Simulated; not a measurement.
# Pb4Ni2F2Cl2, a composed functional: a self-consistent calculation at fixed positions

Program: an electronic-structure code (development build), plane waves with its own PAW datasets. The cell is a known structure type with other elements put in, at an estimated volume. It was generated, and needn't be a real material.

## Input

Lengths are in Å, energies in eV and positions fractional. Keys for the starting density, mixing and convergence are left out.

```yaml
crystal:
  lattice:
    - [-5.795935, 0.0, 0.0]
    - [0.0, -5.800797, 0.0]
    - [0.0, 2.900399, 6.351411]
  atoms:
    - { symbol: Pb, position: [0.77954, 0.89651, 0.29302] }
    - { symbol: Pb, position: [0.22046, 0.39651, 0.29302] }
    - { symbol: Pb, position: [0.77954, 0.60349, 0.70698] }
    - { symbol: Pb, position: [0.22046, 0.10349, 0.70698] }
    - { symbol: Ni, position: [0.0, 0.25, 0.5] }
    - { symbol: Ni, position: [0.0, 0.75, 0.5] }
    - { symbol: F, position: [0.5, 0.25, 0.5] }
    - { symbol: F, position: [0.5, 0.75, 0.5] }
    - { symbol: Cl, position: [0.7773, 0.25, 0.0] }
    - { symbol: Cl, position: [0.2227, 0.75, 0.0] }
kpoints:
  mp_grid: { grid: [3, 4, 3], shift: [0.0, 0.0, 0.0] }
magnetization:
  spin_polarized: false
scf:
  occupations: { method: fermi_dirac, width: 0.0593 }
  lower_state_search: "off"
hamiltonian:
  pseudopotentials: { kind: paw }
  xc: { exchange: rpw86, correlation: pbe }
basis:
  ecutwfc: 420
```

## Result

- Free energy: -63514.9970 eV per cell, -6351.4997 eV per atom (its zero depends on the PAW datasets)
- Energy extrapolated to zero smearing: -63514.9797 eV per cell
- Valence electrons: 120
- k-points at the start of the run: 14
- Spin: not polarised

Electrons near each atom are the smooth valence density's integral over a sphere (radii in Å: Pb 1.40, Ni 1.38, F 0.96, Cl 1.28). The spheres may overlap, only waves up to 11 Å⁻¹ are summed, and the values aren't ionic charges.

| Atom | Electrons |
|---|---|
| Pb 1 | 12.09 |
| Pb 2 | 12.09 |
| Pb 3 | 12.09 |
| Pb 4 | 12.09 |
| Ni 5 | 18.24 |
| Ni 6 | 18.24 |
| F 7 | 6.65 |
| F 8 | 6.65 |
| Cl 9 | 6.14 |
| Cl 10 | 6.14 |

Long-wave Fourier components of the smooth valence density, as its integral over the cell times exp(-iG·r), in electrons:

| h k l | d, Å | Re | Im |
|---|---|---|---|
| 0 0 1 | 6.351 | -47.3 | 0.00 |
| 1 0 0 | 5.796 | 30.4 | 0.00 |
| 1 0 1 | 4.281 | -19.1 | 0.00 |
| 1 0 -1 | 4.281 | -19.1 | 0.00 |
| 1 1 -1 | 3.902 | -12.9 | 0.00 |
| 1 -1 1 | 3.902 | 12.9 | 0.00 |
| 1 1 0 | 3.902 | -12.9 | 0.00 |
| 1 -1 0 | 3.902 | 12.9 | 0.00 |
| 0 0 2 | 3.176 | 20.1 | 0.00 |
| 1 1 1 | 2.946 | 33.4 | 0.00 |
| 1 1 -2 | 2.946 | 33.3 | 0.00 |
| 1 -1 2 | 2.946 | -33.3 | 0.00 |
| 1 -1 -1 | 2.946 | -33.4 | 0.00 |
| 0 2 -1 | 2.900 | 2.11 | 0.00 |

This state isn't known to be the ground state.
